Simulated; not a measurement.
# Cu2F6Rb2, PBE: a self-consistent calculation at fixed positions

Program: an electronic-structure code (development build), plane waves with its own PAW datasets. The cell is a known structure type with other elements put in, then strained and with its atoms displaced. It was generated, and needn't be a real material.

## Input

Lengths are in Å, energies in eV and positions fractional. Keys for the starting density, mixing and convergence are left out.

```yaml
crystal:
  lattice:
    - [-3.135342, 3.069711, 4.182377]
    - [3.153351, -3.116335, 4.230889]
    - [3.124218, 3.105211, -4.217372]
  atoms:
    - { symbol: Cu, position: [0.499894, 0.987315, 0.493617] }
    - { symbol: Cu, position: [0.963151, 0.466303, 0.463988] }
    - { symbol: F, position: [0.751852, 0.25234, 0.506154] }
    - { symbol: F, position: [0.276468, 0.754773, 0.497132] }
    - { symbol: Rb, position: [0.241855, 0.257492, 0.990843] }
    - { symbol: Rb, position: [0.743872, 0.762797, 0.987356] }
    - { symbol: F, position: [0.736833, 0.213469, 0.96353] }
    - { symbol: F, position: [0.251608, 0.298789, 0.519842] }
    - { symbol: F, position: [0.242014, 0.766399, 0.007459] }
    - { symbol: F, position: [0.764138, 0.732252, 0.513392] }
kpoints:
  mp_grid: { grid: [4, 4, 4], shift: [0.5, 0.0, 0.0] }
magnetization:
  spin_polarized: false
scf:
  occupations: { method: fermi_dirac }
  lower_state_search: "off"
hamiltonian:
  pseudopotentials: { kind: paw }
  xc: pbe
basis:
  ecutwfc: 420
```

## Result

- Free energy: -24638.5036 eV per cell, -2463.8504 eV per atom (its zero depends on the PAW datasets)
- Energy extrapolated to zero smearing: -24638.4355 eV per cell
- Valence electrons: 98
- k-points at the start of the run: 32
- Spin: not polarised

Electrons near each atom are the smooth valence density's integral over a sphere (radii in Å: Cu 1.40, F 0.96, Rb 1.40). The spheres may overlap, only waves up to 11 Å⁻¹ are summed, and the values aren't ionic charges.

| Atom | Electrons |
|---|---|
| Cu 1 | 18.29 |
| Cu 2 | 18.25 |
| F 3 | 6.67 |
| F 4 | 6.65 |
| Rb 5 | 7.48 |
| Rb 6 | 7.47 |
| F 7 | 6.66 |
| F 8 | 6.64 |
| F 9 | 6.63 |
| F 10 | 6.65 |

Long-wave Fourier components of the smooth valence density, as its integral over the cell times exp(-iG·r), in electrons:

| h k l | d, Å | Re | Im |
|---|---|---|---|
| 0 1 0 | 5.042 | 0.09 | -1.76 |
| 1 0 -1 | 5.021 | 2.40 | -0.94 |
| 0 1 -1 | 5.005 | 2.73 | -0.92 |
| 1 0 0 | 4.951 | -1.07 | 3.82 |
| 1 -1 0 | 4.410 | -33.5 | 3.67 |
| 0 0 1 | 4.394 | -32.9 | -0.89 |
| 1 1 -1 | 4.206 | 32.8 | 6.37 |
| 1 -1 -1 | 3.139 | 27.4 | -5.74 |
| 1 -1 1 | 3.087 | 26.3 | 3.21 |
| 0 2 -1 | 3.061 | -26.6 | -4.62 |
| 1 1 -2 | 3.046 | -26.4 | -0.82 |
| 1 1 0 | 3.031 | -25.0 | -5.45 |
| 2 0 -1 | 3.027 | -26.2 | -5.24 |
| 1 -2 0 | 2.666 | -6.91 | -0.93 |

This state isn't known to be the ground state.
